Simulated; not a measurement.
# O6Pd2Yb4, PBE: a self-consistent calculation at fixed positions

Program: an electronic-structure code (development build), plane waves with its own PAW datasets. The cell is a known structure type with other elements put in, at an estimated volume. It was generated, and needn't be a real material.

## Input

Lengths are in Å, energies in eV and positions fractional. Keys for the starting density, mixing and convergence are left out.

```yaml
crystal:
  lattice:
    - [3.78831999, 3.36433249, 0.0]
    - [-3.78831999, 3.36433249, 0.0]
    - [1.89415949, 1.68216625, -6.10646697]
  atoms:
    - { symbol: O, position: [0.25, 0.75, 0.0] }
    - { symbol: O, position: [0.75, 0.25, 0.0] }
    - { symbol: Pd, position: [0.0, 0.0, 0.0] }
    - { symbol: Pd, position: [0.5, 0.5, 0.0] }
    - { symbol: O, position: [0.161, 0.0, 0.678] }
    - { symbol: O, position: [0.661, 0.5, 0.678] }
    - { symbol: O, position: [0.339, 0.5, 0.322] }
    - { symbol: O, position: [0.839, 0.0, 0.322] }
    - { symbol: Yb, position: [0.353, 0.0, 0.294] }
    - { symbol: Yb, position: [0.853, 0.5, 0.294] }
    - { symbol: Yb, position: [0.147, 0.5, 0.706] }
    - { symbol: Yb, position: [0.647, 0.0, 0.706] }
kpoints:
  mp_grid: { grid: [4, 4, 3], shift: [0.0, 0.0, 0.5] }
magnetization:
  spin_polarized: true
scf:
  occupations: { method: gaussian, width: 0.1035 }
hamiltonian:
  pseudopotentials: { kind: paw }
  xc: pbe
basis:
  ecutwfc: 420
```

## Result

- Free energy: -72539.5711 eV per cell, -6044.9643 eV per atom (its zero depends on the PAW datasets)
- Energy extrapolated to zero smearing: -72539.5358 eV per cell
- Valence electrons: 168
- k-points at the start of the run: 26
- Spin: collinear
- Total spin moment of the cell: about 0.6 μB

Electrons near each atom are the smooth valence density's integral over a sphere (radii in Å: O 0.95, Pd 1.40, Yb 1.40). The spheres may overlap, only waves up to 11 Å⁻¹ are summed, and the values aren't ionic charges. The spin moments are the program's own, from other spheres that don't overlap.

| Atom | Electrons | Spin moment, μB |
|---|---|---|
| O 1 | 5.85 | 0.00 |
| O 2 | 5.85 | 0.00 |
| Pd 3 | 18.25 | -0.01 |
| Pd 4 | 18.25 | -0.01 |
| O 5 | 5.69 | 0.00 |
| O 6 | 5.69 | 0.00 |
| O 7 | 5.69 | 0.00 |
| O 8 | 5.69 | 0.00 |
| Yb 9 | 22.15 | 0.16 |
| Yb 10 | 22.15 | 0.16 |
| Yb 11 | 22.15 | 0.16 |
| Yb 12 | 22.15 | 0.16 |

Long-wave Fourier components of the smooth valence density, as its integral over the cell times exp(-iG·r), in electrons:

| h k l | d, Å | Re | Im |
|---|---|---|---|
| 0 0 1 | 6.106 | 10.0 | 0.00 |
| 1 -1 0 | 3.618 | -16.8 | 0.00 |
| 1 -1 1 | 3.618 | -16.8 | 0.00 |
| 1 1 0 | 3.244 | 2.10 | 0.00 |
| 1 1 1 | 3.244 | 2.10 | 0.00 |
| 0 0 2 | 3.053 | -35.2 | 0.00 |
| 1 -1 2 | 2.773 | 55.0 | 0.00 |
| 1 -1 -1 | 2.773 | 55.0 | 0.00 |
| 1 1 2 | 2.593 | 68.2 | 0.00 |
| 1 1 -1 | 2.593 | 68.2 | 0.00 |
| 0 2 0 | 2.515 | 86.2 | 0.00 |
| 2 0 1 | 2.515 | 86.2 | 0.00 |
| 0 2 1 | 2.326 | -10.8 | 0.00 |
| 0 2 -1 | 2.326 | -10.8 | 0.00 |

This state isn't known to be the ground state.
